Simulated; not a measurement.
# Pu2SO2, a composed functional: a self-consistent calculation at fixed positions

Program: an electronic-structure code (development build), plane waves with its own PAW datasets. The cell matches entry 2310990 of the Crystallography Open Database, at 1.036 times its volume per atom.

## Input

Lengths are in Å, energies in eV and positions fractional. Keys for the starting density, mixing and convergence are left out.

```yaml
crystal:
  lattice:
    - [1.986486, 3.440692, 0.0]
    - [-1.986486, 3.440692, 0.0]
    - [0.0, 0.0, 6.868475]
  atoms:
    - { symbol: Pu, position: [0.3333, 0.3334, 0.29], spin: 5.0 }
    - { symbol: Pu, position: [0.6667, 0.6666, 0.71], spin: -5.0 }
    - { symbol: S, position: [0.0, 0.0, 0.0], spin: 0.0 }
    - { symbol: O, position: [0.3333, 0.3334, 0.64], spin: 0.0 }
    - { symbol: O, position: [0.6667, 0.6666, 0.36], spin: 0.0 }
kpoints:
  mp_grid: { grid: [5, 5, 3], shift: [0, 0, 0] }
magnetization:
  spin_polarized: true
scf:
  occupations: { method: fermi_dirac }
hamiltonian:
  pseudopotentials: { kind: paw }
  xc: { preset: r2scan0, exx: 0.069 }
basis:
  ecutwfc: 500
```

## Result

- Free energy: -32206.5884 eV per cell, -6441.3177 eV per atom (its zero depends on the PAW datasets)
- Energy extrapolated to zero smearing: -32206.5881 eV per cell
- Valence electrons: 50
- k-points at the start of the run: 24
- Spin: collinear
- Total spin moment of the cell: about 0.0 μB

Electrons near each atom are the smooth valence density's integral over a sphere (radii in Å: Pu 1.40, S 1.32, O 0.95). The spheres may overlap, only waves up to 11 Å⁻¹ are summed, and the values aren't ionic charges. The spin moments are the program's own, from other spheres that don't overlap.

| Atom | Electrons | Spin moment, μB |
|---|---|---|
| Pu 1 | 13.21 | 4.36 |
| Pu 2 | 13.21 | -4.36 |
| S 3 | 5.40 | 0.00 |
| O 4 | 5.75 | 0.02 |
| O 5 | 5.75 | -0.02 |

Long-wave Fourier components of the smooth valence density, as the integral over the cell of the density times exp(-iG·r), in electrons:

| h k l | d, Å | Re | Im |
|---|---|---|---|
| 0 0 1 | 6.869 | -8.72 | 0.00 |
| 0 1 0 | 3.441 | -10.4 | 0.00 |
| 1 0 0 | 3.441 | -10.4 | -0.01 |
| 1 1 0 | 3.441 | -10.4 | -0.01 |
| 0 0 2 | 3.434 | -13.8 | 0.00 |
| 0 1 1 | 3.076 | 1.04 | 0.00 |
| 0 1 -1 | 3.076 | 14.5 | 0.00 |
| 1 0 1 | 3.076 | 1.03 | 0.00 |
| 1 0 -1 | 3.076 | 14.5 | 0.00 |
| 1 1 1 | 3.076 | 14.5 | 0.00 |
| 1 1 -1 | 3.076 | 1.03 | 0.00 |
| 0 1 2 | 2.431 | 5.19 | 0.00 |
| 0 1 -2 | 2.431 | 9.07 | 0.00 |
| 1 0 2 | 2.431 | 5.17 | 0.00 |

This state isn't known to be the ground state. An open f shell has many self-consistent states, and a run often ends in a higher one.
